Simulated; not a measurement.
# Cl2N2Ti2, PBE: a self-consistent calculation at fixed positions

Program: an electronic-structure code (development build), plane waves with its own PAW datasets. The cell is a known structure type with other elements put in, at an estimated volume. It was generated, and needn't be a real material.

## Input

Lengths are in Å, energies in eV and positions fractional. Keys for the starting density, mixing and convergence are left out.

```yaml
crystal:
  lattice:
    - [1.79393341, 3.10718297, 0.0]
    - [-1.79393341, 3.10718297, 0.0]
    - [0.0, -2.07145531, 9.1829774]
  atoms:
    - { symbol: Cl, position: [0.3868, 0.3868, 0.1604] }
    - { symbol: Cl, position: [0.6132, 0.6132, 0.8396] }
    - { symbol: "N", position: [0.2039, 0.2039, 0.6117] }
    - { symbol: "N", position: [0.7961, 0.7961, 0.3883] }
    - { symbol: Ti, position: [0.1194, 0.1194, 0.3582], spin: 1, spin_axis: [0.0, -0.22005, 0.97549] }
    - { symbol: Ti, position: [0.8806, 0.8806, 0.6418], spin: 1, spin_axis: [0.0, -0.22005, 0.97549] }
kpoints:
  mp_grid: { grid: [6, 6, 2], shift: [0.0, 0.0, 0.0] }
magnetization:
  noncollinear: true
  spin_orbit: false
scf:
  occupations: { method: cold, width: 0.0467 }
hamiltonian:
  pseudopotentials: { kind: paw }
  xc: pbe
basis:
  ecutwfc: 420
```

## Result

- Free energy: -7934.0478 eV per cell, -1322.3413 eV per atom (its zero depends on the PAW datasets)
- Energy extrapolated to zero smearing: -7934.0478 eV per cell
- Valence electrons: 48
- k-points at the start of the run: 26
- Spin: spinor wavefunctions, with every site's spin moment under 0.01 μB

Electrons near each atom are the smooth valence density's integral over a sphere (radii in Å: Cl 1.28, N 1.02, Ti 1.40). The spheres may overlap, only waves up to 11 Å⁻¹ are summed, and the values aren't ionic charges.

| Atom | Electrons |
|---|---|
| Cl 1 | 6.16 |
| Cl 2 | 6.16 |
| N 3 | 4.81 |
| N 4 | 4.81 |
| Ti 5 | 10.90 |
| Ti 6 | 10.90 |

Long-wave Fourier components of the smooth valence density, as the integral over the cell of the density times exp(-iG·r), in electrons:

| h k l | d, Å | Re | Im |
|---|---|---|---|
| 0 0 1 | 9.183 | -14.4 | 0.00 |
| 0 0 2 | 4.591 | -6.89 | 0.00 |
| 1 1 -1 | 3.088 | 7.24 | 0.00 |
| 0 1 0 | 3.088 | 7.24 | 0.00 |
| 1 0 0 | 3.088 | 7.24 | 0.00 |
| 0 0 3 | 3.061 | 9.38 | 0.00 |
| 0 1 -1 | 3.031 | -3.83 | 0.00 |
| 1 1 0 | 3.031 | -3.83 | 0.00 |
| 1 0 -1 | 3.031 | -3.83 | 0.00 |
| 1 1 -2 | 2.832 | -17.1 | 0.00 |
| 0 1 1 | 2.832 | -17.1 | 0.00 |
| 1 0 1 | 2.832 | -17.1 | 0.00 |
| 0 1 -2 | 2.707 | 0.98 | 0.00 |
| 1 1 1 | 2.707 | 0.98 | 0.00 |

This state isn't known to be the ground state.
